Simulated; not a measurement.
# Tm3Sn7, r2SCAN +U: a self-consistent calculation at fixed positions

Program: an electronic-structure code (development build), plane waves with its own PAW datasets. The cell is a known structure type with other elements put in, at an estimated volume. It was generated, and needn't be a real material.

## Input

Lengths are in Å, energies in eV and positions fractional. Keys for the starting density, mixing and convergence are left out.

```yaml
crystal:
  lattice:
    - [4.47588925, 0.0, 0.0]
    - [2.23794513, -12.76388676, 0.0]
    - [0.0, 0.0, -4.56263876]
  atoms:
    - { symbol: Tm, position: [0.0, 0.0, 0.0], spin: 2.0 }
    - { symbol: Tm, position: [0.1833, 0.6334, 0.0], spin: -2.0 }
    - { symbol: Tm, position: [0.8167, 0.3666, 0.0], spin: 2.0 }
    - { symbol: Sn, position: [0.5, 0.0, 0.5] }
    - { symbol: Sn, position: [0.4047, 0.1906, 0.0] }
    - { symbol: Sn, position: [0.5953, 0.8094, 0.0] }
    - { symbol: Sn, position: [0.0969, 0.8062, 0.5] }
    - { symbol: Sn, position: [0.9031, 0.1938, 0.5] }
    - { symbol: Sn, position: [0.2869, 0.4262, 0.5] }
    - { symbol: Sn, position: [0.7131, 0.5738, 0.5] }
kpoints:
  mp_grid: { grid: [4, 2, 4], shift: [0.0, 0.0, 0.0] }
magnetization:
  spin_polarized: true
scf:
  occupations: { method: fermi_dirac }
hamiltonian:
  pseudopotentials: { kind: paw }
  xc: r2scan
  hubbard:
    projectors: all-electron-ortho-atomic
    sites: [{ species: Tm, l: f, u_eff: 6.14 }]
basis:
  ecutwfc: 500
```

## Result

- Free energy: -81041.9664 eV per cell, -8104.1966 eV per atom (its zero depends on the PAW datasets)
- Energy extrapolated to zero smearing: -81041.8992 eV per cell
- Valence electrons: 167
- k-points at the start of the run: 20 (the crystal's symmetry wasn't imposed)
- Spin: collinear
- Total spin moment of the cell: about 1.9 μB

Electrons near each atom are the smooth valence density's integral over a sphere (radii in Å: Tm 1.40, Sn 1.40). The spheres may overlap, only waves up to 11 Å⁻¹ are summed, and the values aren't ionic charges. The spin moments are the program's own, from other spheres that don't overlap.

| Atom | Electrons | Spin moment, μB |
|---|---|---|
| Tm 1 | 20.66 | 2.00 |
| Tm 2 | 20.62 | -2.04 |
| Tm 3 | 20.62 | 2.03 |
| Sn 4 | 12.26 | -0.01 |
| Sn 5 | 12.27 | -0.01 |
| Sn 6 | 12.27 | 0.00 |
| Sn 7 | 12.26 | -0.01 |
| Sn 8 | 12.26 | -0.01 |
| Sn 9 | 12.28 | 0.00 |
| Sn 10 | 12.28 | 0.00 |

Long-wave Fourier components of the smooth valence density, as its integral over the cell times exp(-iG·r), in electrons:

| h k l | d, Å | Re | Im |
|---|---|---|---|
| 0 1 0 | 12.764 | 0.97 | 0.00 |
| 0 2 0 | 6.382 | 6.61 | 0.00 |
| 0 0 1 | 4.563 | 24.2 | 0.00 |
| 1 1 0 | 4.409 | 18.1 | 0.00 |
| 1 0 0 | 4.409 | 18.1 | 0.00 |
| 0 1 1 | 4.296 | 2.46 | 0.00 |
| 0 1 -1 | 4.296 | 2.46 | 0.00 |
| 0 3 0 | 4.255 | 18.0 | 0.00 |
| 1 2 0 | 3.961 | -13.8 | 0.00 |
| 1 -1 0 | 3.961 | -13.8 | 0.00 |
| 0 2 1 | 3.712 | -6.96 | 0.01 |
| 0 2 -1 | 3.712 | -6.96 | -0.01 |
| 1 3 0 | 3.366 | 19.4 | 0.00 |
| 1 -2 0 | 3.366 | 19.5 | 0.00 |

This state isn't known to be the ground state. An open f shell has many self-consistent states, and a run often ends in a higher one.
